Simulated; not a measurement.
# FeF6Rb2Na, PBE +U: a self-consistent calculation at fixed positions

Program: an electronic-structure code (development build), plane waves with its own PAW datasets. The cell matches entry 1518172 of the Crystallography Open Database, at 0.993 times its volume per atom.

## Input

Lengths are in Å, energies in eV and positions fractional. Keys for the starting density, mixing and convergence are left out.

```yaml
crystal:
  lattice:
    - [0.0, 4.220662, 4.220662]
    - [4.220662, 0.0, 4.220662]
    - [4.220662, 4.220662, 0.0]
  atoms:
    - { symbol: Fe, position: [0.0, 0.0, 0.0] }
    - { symbol: F, position: [0.7716, 0.2284, 0.2284] }
    - { symbol: F, position: [0.2284, 0.7716, 0.2284] }
    - { symbol: F, position: [0.2284, 0.7716, 0.7716] }
    - { symbol: F, position: [0.7716, 0.2284, 0.7716] }
    - { symbol: F, position: [0.2284, 0.2284, 0.7716] }
    - { symbol: F, position: [0.7716, 0.7716, 0.2284] }
    - { symbol: Rb, position: [0.25, 0.25, 0.25] }
    - { symbol: Rb, position: [0.75, 0.75, 0.75] }
    - { symbol: Na, position: [0.5, 0.5, 0.5] }
kpoints:
  mp_grid: { grid: [4, 4, 4], shift: [0.0, 0.0, 0.0] }
magnetization:
  spin_polarized: true
scf:
  occupations: { method: gaussian, width: 0.0401 }
hamiltonian:
  pseudopotentials: { kind: paw }
  xc: pbe
  hubbard:
    projectors: all-electron-ortho-atomic
    sites: [{ species: Fe, l: d, u_eff: 5.28 }]
    double_counting: amf
basis:
  ecutwfc: 420
```

## Result

- Free energy: -17364.2348 eV per cell, -1736.4235 eV per atom (its zero depends on the PAW datasets)
- Energy extrapolated to zero smearing: -17364.2348 eV per cell
- Valence electrons: 85
- k-points at the start of the run: 36 (the crystal's symmetry wasn't imposed)
- Spin: collinear
- Total spin moment of the cell: about 1.0 μB

Electrons near each atom are the smooth valence density's integral over a sphere (radii in Å: Fe 1.40, F 0.96, Rb 1.40, Na 1.40). The spheres may overlap, only waves up to 11 Å⁻¹ are summed, and the values aren't ionic charges. The spin moments are the program's own, from other spheres that don't overlap.

| Atom | Electrons | Spin moment, μB |
|---|---|---|
| Fe 1 | 16.22 | 0.79 |
| F 2 | 6.72 | 0.02 |
| F 3 | 6.72 | 0.02 |
| F 4 | 6.72 | 0.02 |
| F 5 | 6.72 | 0.02 |
| F 6 | 6.72 | 0.02 |
| F 7 | 6.72 | 0.02 |
| Rb 8 | 7.47 | 0.00 |
| Rb 9 | 7.47 | 0.00 |
| Na 10 | 8.42 | 0.00 |

Eigenvalues of the Hubbard occupation matrices (spin up; spin down):

- Fe 1 3d: 0.20 0.20 1.00 1.00 1.00; 0.08 0.22 0.22 1.00 1.00

Long-wave Fourier components of the smooth valence density, as its integral over the cell times exp(-iG·r), in electrons:

| h k l | d, Å | Re | Im |
|---|---|---|---|
| 0 0 1 | 4.874 | 11.0 | 0.00 |
| 0 1 0 | 4.874 | 11.0 | 0.00 |
| 1 0 0 | 4.874 | 11.0 | 0.00 |
| 1 1 1 | 4.874 | 11.0 | 0.00 |
| 0 1 1 | 4.221 | 21.7 | 0.00 |
| 1 0 1 | 4.221 | 21.7 | 0.00 |
| 1 1 0 | 4.221 | 21.7 | 0.00 |
| 0 1 -1 | 2.985 | 15.8 | 0.00 |
| 1 0 -1 | 2.985 | 15.8 | 0.00 |
| 1 1 2 | 2.985 | 15.8 | 0.00 |
| 1 2 1 | 2.985 | 15.8 | 0.00 |
| 1 -1 0 | 2.985 | 15.8 | 0.00 |
| 2 1 1 | 2.985 | 15.8 | 0.00 |
| 0 1 2 | 2.545 | 2.64 | 0.00 |

This state isn't known to be the ground state.
